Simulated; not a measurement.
# CsHSe3S, a composed functional: a self-consistent calculation at fixed positions

Program: an electronic-structure code (development build), plane waves with its own PAW datasets. The cell is a crystal's, with a point defect. It was generated, and needn't be a real material.

## Input

Lengths are in Å, energies in eV and positions fractional. Keys for the starting density, mixing and convergence are left out.

```yaml
crystal:
  lattice:
    - [5.023394, -0.053181, -0.080152]
    - [-0.053181, 5.190068, 0.015799]
    - [-0.080152, 0.015799, 4.989462]
  atoms:
    - { symbol: Cs, position: [0.994198, 0.996587, 0.005557] }
    - { symbol: H, position: [0.496736, 0.508477, 0.498966] }
    - { symbol: Se, position: [0.992596, 0.502461, 0.505966] }
    - { symbol: Se, position: [0.502954, 0.000216, 0.509344] }
    - { symbol: Se, position: [0.495413, 0.509546, 0.98716] }
    - { symbol: S, position: [0.4402, 0.37441, 0.640687] }
kpoints:
  mp_grid: { grid: [4, 4, 4], shift: [0.0, 0.5, 0.0] }
magnetization:
  spin_polarized: false
scf:
  occupations: { method: fermi_dirac }
  lower_state_search: "off"
hamiltonian:
  pseudopotentials: { kind: paw }
  xc: { exchange: rpw86, correlation: lyp }
total_charge: -2
basis:
  ecutwfc: 420
```

## Result

- Free energy: -23137.7229 eV per cell, -3856.2871 eV per atom (its zero depends on the PAW datasets)
- Energy extrapolated to zero smearing: -23137.6966 eV per cell
- Valence electrons: 66
- k-points at the start of the run: 32
- Spin: not polarised

Electrons near each atom are the smooth valence density's integral over a sphere (radii in Å: Cs 1.40, H 0.66, Se 1.40, S 1.32). The spheres may overlap, only waves up to 11 Å⁻¹ are summed, and the values aren't ionic charges.

| Atom | Electrons |
|---|---|
| Cs 1 | 6.82 |
| H 2 | 1.22 |
| Se 3 | 15.29 |
| Se 4 | 15.47 |
| Se 5 | 15.76 |
| S 6 | 6.90 |

Long-wave Fourier components of the smooth valence density, as its integral over the cell times exp(-iG·r), in electrons:

| h k l | d, Å | Re | Im |
|---|---|---|---|
| 0 1 0 | 5.189 | -12.0 | -1.95 |
| 1 0 0 | 5.021 | -12.7 | -0.88 |
| 0 0 1 | 4.987 | -11.8 | 5.59 |
| 1 -1 0 | 3.646 | -4.51 | -0.73 |
| 0 1 1 | 3.606 | -4.11 | -0.58 |
| 1 0 -1 | 3.596 | -6.44 | 3.57 |
| 0 1 -1 | 3.586 | -7.58 | 4.78 |
| 1 1 0 | 3.571 | -6.25 | 2.74 |
| 1 0 1 | 3.483 | -4.68 | -3.90 |
| 1 -1 -1 | 2.982 | 32.8 | 0.54 |
| 1 1 -1 | 2.930 | 35.6 | -2.05 |
| 1 -1 1 | 2.906 | 33.5 | 3.59 |
| 1 1 1 | 2.878 | 31.7 | -0.96 |
| 0 2 0 | 2.595 | 32.3 | 0.58 |

This state isn't known to be the ground state.
